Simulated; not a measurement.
# YbB2Ru2Rh, PBE: a self-consistent calculation at fixed positions

Program: an electronic-structure code (development build), plane waves with its own PAW datasets. The cell is a crystal's, with a point defect. It was generated, and needn't be a real material.

## Input

Lengths are in Å, energies in eV and positions fractional. Keys for the starting density, mixing and convergence are left out.

```yaml
crystal:
  lattice:
    - [2.661268, 4.705134, -0.043314]
    - [-2.693439, 4.723708, -0.059637]
    - [0.008988, -0.032727, 3.000146]
  atoms:
    - { symbol: Yb, position: [0.971368, 0.015815, 0.082187] }
    - { symbol: B, position: [0.408325, 0.323112, 0.904614] }
    - { symbol: B, position: [0.636596, 0.727541, 0.046903] }
    - { symbol: Ru, position: [0.586247, 0.449255, 0.486604] }
    - { symbol: Ru, position: [0.493916, 0.012845, 0.497279] }
    - { symbol: Rh, position: [0.995466, 0.513765, 0.456572] }
kpoints:
  mp_grid: { grid: [4, 4, 6], shift: [0.0, 0.5, 0.0] }
magnetization:
  spin_polarized: false
scf:
  occupations: { method: fermi_dirac }
  lower_state_search: "off"
hamiltonian:
  pseudopotentials: { kind: paw }
  xc: pbe
basis:
  ecutwfc: 420
```

## Result

- Free energy: -32267.3574 eV per cell, -5377.8929 eV per atom (its zero depends on the PAW datasets)
- Energy extrapolated to zero smearing: -32267.2609 eV per cell
- Valence electrons: 79
- k-points at the start of the run: 48
- Spin: not polarised

Electrons near each atom are the smooth valence density's integral over a sphere (radii in Å: Yb 1.40, B 1.15, Ru 1.40, Rh 1.40). The spheres may overlap, only waves up to 11 Å⁻¹ are summed, and the values aren't ionic charges.

| Atom | Electrons |
|---|---|
| Yb 1 | 22.36 |
| B 2 | 3.40 |
| B 3 | 3.45 |
| Ru 4 | 15.87 |
| Ru 5 | 15.95 |
| Rh 6 | 16.62 |

Long-wave Fourier components of the smooth valence density, as its integral over the cell times exp(-iG·r), in electrons:

| h k l | d, Å | Re | Im |
|---|---|---|---|
| 1 1 0 | 4.713 | 4.15 | 0.67 |
| 0 1 0 | 4.670 | 5.47 | -5.67 |
| 1 0 0 | 4.642 | 6.54 | 10.6 |
| 0 0 1 | 3.000 | -12.9 | -11.6 |
| 1 2 0 | 2.718 | 9.57 | -2.53 |
| 2 1 0 | 2.702 | 9.22 | 9.32 |
| 1 -1 0 | 2.677 | 3.92 | -4.39 |
| 1 1 -1 | 2.556 | 21.4 | 7.22 |
| 0 1 -1 | 2.542 | 20.4 | 5.90 |
| 1 0 -1 | 2.526 | 15.1 | 7.60 |
| 1 0 1 | 2.513 | 19.6 | -10.7 |
| 1 1 1 | 2.506 | 20.5 | -3.10 |
| 0 1 1 | 2.506 | 20.4 | -3.09 |
| 2 2 0 | 2.357 | 35.0 | -1.87 |

This state isn't known to be the ground state.
